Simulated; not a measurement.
# TaAl3, HSE06: a self-consistent calculation at fixed positions

Program: an electronic-structure code (development build), plane waves with its own PAW datasets. The cell is strained, with displaced atoms. It was generated, and needn't be a real material.

## Input

Lengths are in Å, energies in eV and positions fractional. Keys for the starting density, mixing and convergence are left out.

```yaml
crystal:
  lattice:
    - [-0.000357, 3.969107, -0.079718]
    - [3.873535, -0.000357, 0.100389]
    - [1.824991, 2.072995, -4.36677]
  atoms:
    - { symbol: Ta, position: [0.492315, 0.471686, 0.010984] }
    - { symbol: Al, position: [0.009082, 0.005337, 0.003151] }
    - { symbol: Al, position: [0.798633, 0.260502, 0.493686] }
    - { symbol: Al, position: [0.204738, 0.742194, 0.491868] }
kpoints:
  mp_grid: { grid: [3, 3, 3], shift: [0, 0, 0] }
magnetization:
  spin_polarized: false
scf:
  occupations: { method: fermi_dirac, width: 0.0597 }
hamiltonian:
  pseudopotentials: { kind: paw }
  xc: hse06
basis:
  ecutwfc: 420
```

## Result

The hybrid ran on the mesh above. Its free energy and density were then corrected to a 5×5×4 mesh, by adding the change that a PBE run showed between the two meshes.

- Free energy: -11547.2025 eV per cell, -2886.8006 eV per atom (its zero depends on the PAW datasets)
- Valence electrons: 22
- k-points at the start of the run: 14
- Spin: not polarised

Electrons near each atom are the smooth valence density's integral over a sphere (radii in Å: Ta 1.40, Al 1.40). The spheres may overlap, only waves up to 11 Å⁻¹ are summed, and the values aren't ionic charges.

| Atom | Electrons |
|---|---|
| Ta 1 | 11.21 |
| Al 2 | 2.27 |
| Al 3 | 2.29 |
| Al 4 | 2.28 |

Long-wave Fourier components of the smooth valence density, as its integral over the cell times exp(-iG·r), in electrons:

| h k l | d, Å | Re | Im |
|---|---|---|---|
| 0 0 1 | 4.370 | 7.76 | -0.82 |
| 1 0 1 | 3.668 | -7.79 | 0.06 |
| 0 1 0 | 3.608 | -7.05 | -1.50 |
| 1 0 0 | 3.558 | -6.36 | -0.47 |
| 0 1 1 | 3.473 | -6.64 | -0.92 |
| 1 1 1 | 2.772 | 5.55 | 0.88 |
| 1 -1 0 | 2.768 | 5.54 | -0.78 |
| 1 -1 1 | 2.410 | 4.93 | -0.93 |
| 1 0 2 | 2.395 | -4.45 | 0.42 |
| 0 1 -1 | 2.387 | -4.37 | -1.15 |
| 1 1 0 | 2.350 | 4.47 | 1.02 |
| 1 1 2 | 2.332 | 4.50 | 0.38 |
| 1 0 -1 | 2.304 | -4.25 | -0.50 |
| 1 -1 -1 | 2.273 | 4.15 | -0.25 |

This state isn't known to be the ground state.
